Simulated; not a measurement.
# CsBrCl2, PBE: a self-consistent calculation at fixed positions

Program: an electronic-structure code (development build), plane waves with its own PAW datasets. The cell is disordered. It was generated, and needn't be a real material.

## Input

Lengths are in Å, energies in eV and positions fractional. Keys for the starting density, mixing and convergence are left out.

```yaml
crystal:
  lattice:
    - [3.681628, 0.106721, 0.040595]
    - [-0.281999, 3.990101, 1.084319]
    - [0.197, 0.061561, 4.255779]
  atoms:
    - { symbol: Cs, position: [0.296776, 0.155054, 0.642264] }
    - { symbol: Br, position: [0.775552, 0.215262, 0.108843] }
    - { symbol: Cl, position: [0.263938, 0.546318, 0.045124] }
    - { symbol: Cl, position: [0.762051, 0.719029, 0.984475] }
kpoints:
  mp_grid: { grid: [5, 5, 5], shift: [0.5, 0.5, 0.5] }
magnetization:
  spin_polarized: false
scf:
  occupations: { method: fermi_dirac }
  lower_state_search: "off"
hamiltonian:
  pseudopotentials: { kind: paw }
  xc: pbe
basis:
  ecutwfc: 420
```

## Result

- Free energy: -10597.4561 eV per cell, -2649.3640 eV per atom (its zero depends on the PAW datasets)
- Energy extrapolated to zero smearing: -10597.4275 eV per cell
- Valence electrons: 30
- k-points at the start of the run: 63
- Spin: not polarised

Electrons near each atom are the smooth valence density's integral over a sphere (radii in Å: Cs 1.40, Br 1.40, Cl 1.28). The spheres may overlap, only waves up to 11 Å⁻¹ are summed, and the values aren't ionic charges.

| Atom | Electrons |
|---|---|
| Cs 1 | 7.19 |
| Br 2 | 7.36 |
| Cl 3 | 7.42 |
| Cl 4 | 7.48 |

Long-wave Fourier components of the smooth valence density, as its integral over the cell times exp(-iG·r), in electrons:

| h k l | d, Å | Re | Im |
|---|---|---|---|
| 0 0 1 | 4.090 | 9.67 | 0.20 |
| 0 1 0 | 3.982 | -1.71 | -2.13 |
| 1 0 0 | 3.672 | -0.67 | -0.37 |
| 0 1 1 | 3.350 | -4.94 | 6.46 |
| 1 0 1 | 2.833 | 3.07 | 2.82 |
| 1 -1 0 | 2.777 | 1.69 | 1.25 |
| 1 0 -1 | 2.641 | -1.25 | 3.68 |
| 1 1 0 | 2.628 | -1.62 | 1.89 |
| 0 1 -1 | 2.527 | -3.23 | 1.63 |
| 1 1 1 | 2.489 | 2.15 | -0.66 |
| 1 -1 -1 | 2.461 | -2.31 | 0.81 |
| 1 -1 1 | 2.162 | 1.56 | 3.51 |
| 0 1 2 | 2.064 | -3.17 | 1.98 |
| 0 0 2 | 2.045 | 2.82 | -2.03 |

This state isn't known to be the ground state.
